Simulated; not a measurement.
# SnF2, a composed functional: a self-consistent calculation at fixed positions

Program: an electronic-structure code (development build), plane waves with its own PAW datasets. The cell is a known structure type with other elements put in, at an estimated volume. It was generated, and needn't be a real material.

## Input

Lengths are in Å, energies in eV and positions fractional. Keys for the starting density, mixing and convergence are left out.

```yaml
crystal:
  lattice:
    - [0.0, 2.720285, 2.720285]
    - [2.720285, 0.0, 2.720285]
    - [2.720285, 2.720285, 0.0]
  atoms:
    - { symbol: Sn, position: [0.0, 0.0, 0.0] }
    - { symbol: F, position: [0.25, 0.25, 0.25] }
    - { symbol: F, position: [0.75, 0.75, 0.75] }
kpoints:
  mp_grid: { grid: [6, 6, 6], shift: [0.0, 0.0, 0.0] }
magnetization:
  spin_polarized: false
scf:
  occupations: { method: fermi_dirac }
  lower_state_search: "off"
hamiltonian:
  pseudopotentials: { kind: paw }
  xc: { exchange: r2scan, correlation: pbe }
basis:
  ecutwfc: 500
```

## Result

- Free energy: -7658.0744 eV per cell, -2552.6915 eV per atom (its zero depends on the PAW datasets)
- Energy extrapolated to zero smearing: -7658.0744 eV per cell
- Valence electrons: 28
- k-points at the start of the run: 16
- Spin: not polarised

Electrons near each atom are the smooth valence density's integral over a sphere (radii in Å: Sn 1.40, F 0.96). The spheres may overlap, only waves up to 11 Å⁻¹ are summed, and the values aren't ionic charges.

| Atom | Electrons |
|---|---|
| Sn 1 | 12.08 |
| F 2 | 6.79 |
| F 3 | 6.79 |

Long-wave Fourier components of the smooth valence density, as the integral over the cell of the density times exp(-iG·r), in electrons:

| h k l | d, Å | Re | Im |
|---|---|---|---|
| 0 0 1 | 3.141 | 8.47 | 0.00 |
| 0 1 0 | 3.141 | 8.47 | 0.00 |
| 1 0 0 | 3.141 | 8.47 | 0.00 |
| 1 1 1 | 3.141 | 8.47 | 0.00 |
| 0 1 1 | 2.720 | -2.98 | 0.00 |
| 1 0 1 | 2.720 | -2.98 | 0.00 |
| 1 1 0 | 2.720 | -2.98 | 0.00 |
| 0 1 -1 | 1.923 | 12.7 | 0.00 |
| 1 0 -1 | 1.923 | 12.7 | 0.00 |
| 1 1 2 | 1.923 | 12.7 | 0.00 |
| 1 2 1 | 1.923 | 12.7 | 0.00 |
| 1 -1 0 | 1.923 | 12.7 | 0.00 |
| 2 1 1 | 1.923 | 12.7 | 0.00 |
| 0 1 2 | 1.640 | 3.89 | 0.00 |

This state isn't known to be the ground state.
